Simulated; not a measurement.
# Ba6Sn2O2As, PBE: a self-consistent calculation at fixed positions

Program: an electronic-structure code (development build), plane waves with its own PAW datasets. The cell is a crystal's, with a point defect. It was generated, and needn't be a real material.

## Input

Lengths are in Å, energies in eV and positions fractional. Keys for the starting density, mixing and convergence are left out.

```yaml
crystal:
  lattice:
    - [0.289766, 8.253274, 0.062179]
    - [8.075649, 0.289766, 0.004617]
    - [4.179443, 4.227551, -5.338921]
  atoms:
    - { symbol: Ba, position: [0.228622, 0.232677, 0.527133] }
    - { symbol: Ba, position: [0.793599, 0.794568, 0.474884] }
    - { symbol: Ba, position: [0.311115, 0.293445, 0.939419] }
    - { symbol: Ba, position: [0.213776, 0.706111, 0.021471] }
    - { symbol: Ba, position: [0.707195, 0.663832, 0.06172] }
    - { symbol: Ba, position: [0.793877, 0.25394, 0.970008] }
    - { symbol: Sn, position: [0.252535, 0.695432, 0.532092] }
    - { symbol: Sn, position: [0.713425, 0.25447, 0.545921] }
    - { symbol: O, position: [0.060562, 0.003698, 0.994885] }
    - { symbol: O, position: [0.463268, 0.476226, 0.019153] }
    - { symbol: As, position: [0.534543, 0.963494, 0.012908] }
kpoints:
  mp_grid: { grid: [3, 3, 4], shift: [0.5, 0.5, 0.5] }
magnetization:
  spin_polarized: true
scf:
  occupations: { method: fermi_dirac }
hamiltonian:
  pseudopotentials: { kind: paw }
  xc: pbe
total_charge: 1
basis:
  ecutwfc: 420
```

## Result

- Free energy: -53753.5878 eV per cell, -4886.6898 eV per atom (its zero depends on the PAW datasets)
- Energy extrapolated to zero smearing: -53753.5453 eV per cell
- Valence electrons: 114
- k-points at the start of the run: 18
- Spin: collinear, with every site's spin moment under 0.01 μB

Electrons near each atom are the smooth valence density's integral over a sphere (radii in Å: Ba 1.40, Sn 1.40, O 0.95, As 1.40). The spheres may overlap, only waves up to 11 Å⁻¹ are summed, and the values aren't ionic charges.

| Atom | Electrons |
|---|---|
| Ba 1 | 7.37 |
| Ba 2 | 7.34 |
| Ba 3 | 7.44 |
| Ba 4 | 7.38 |
| Ba 5 | 7.47 |
| Ba 6 | 7.38 |
| Sn 7 | 12.17 |
| Sn 8 | 12.24 |
| O 9 | 5.57 |
| O 10 | 5.56 |
| As 11 | 14.26 |

Long-wave Fourier components of the smooth valence density, as its integral over the cell times exp(-iG·r), in electrons:

| h k l | d, Å | Re | Im |
|---|---|---|---|
| 1 0 0 | 6.587 | -14.8 | -0.96 |
| 1 0 1 | 6.488 | -9.85 | 1.13 |
| 0 1 0 | 6.449 | 3.55 | 0.03 |
| 0 1 1 | 6.447 | 18.6 | 1.45 |
| 1 1 1 | 5.977 | -12.3 | -1.63 |
| 1 -1 0 | 5.567 | -9.51 | 4.97 |
| 0 0 1 | 5.372 | 14.4 | 4.52 |
| 2 0 1 | 4.118 | 29.3 | -8.40 |
| 0 2 1 | 4.030 | 30.8 | -0.61 |
| 1 1 0 | 4.019 | 9.83 | 6.89 |
| 1 1 2 | 3.972 | 7.67 | -1.14 |
| 1 -1 -1 | 3.886 | 7.38 | 6.58 |
| 1 -1 1 | 3.846 | 7.53 | -2.08 |
| 2 1 1 | 3.580 | 24.0 | -9.49 |

This state isn't known to be the ground state.
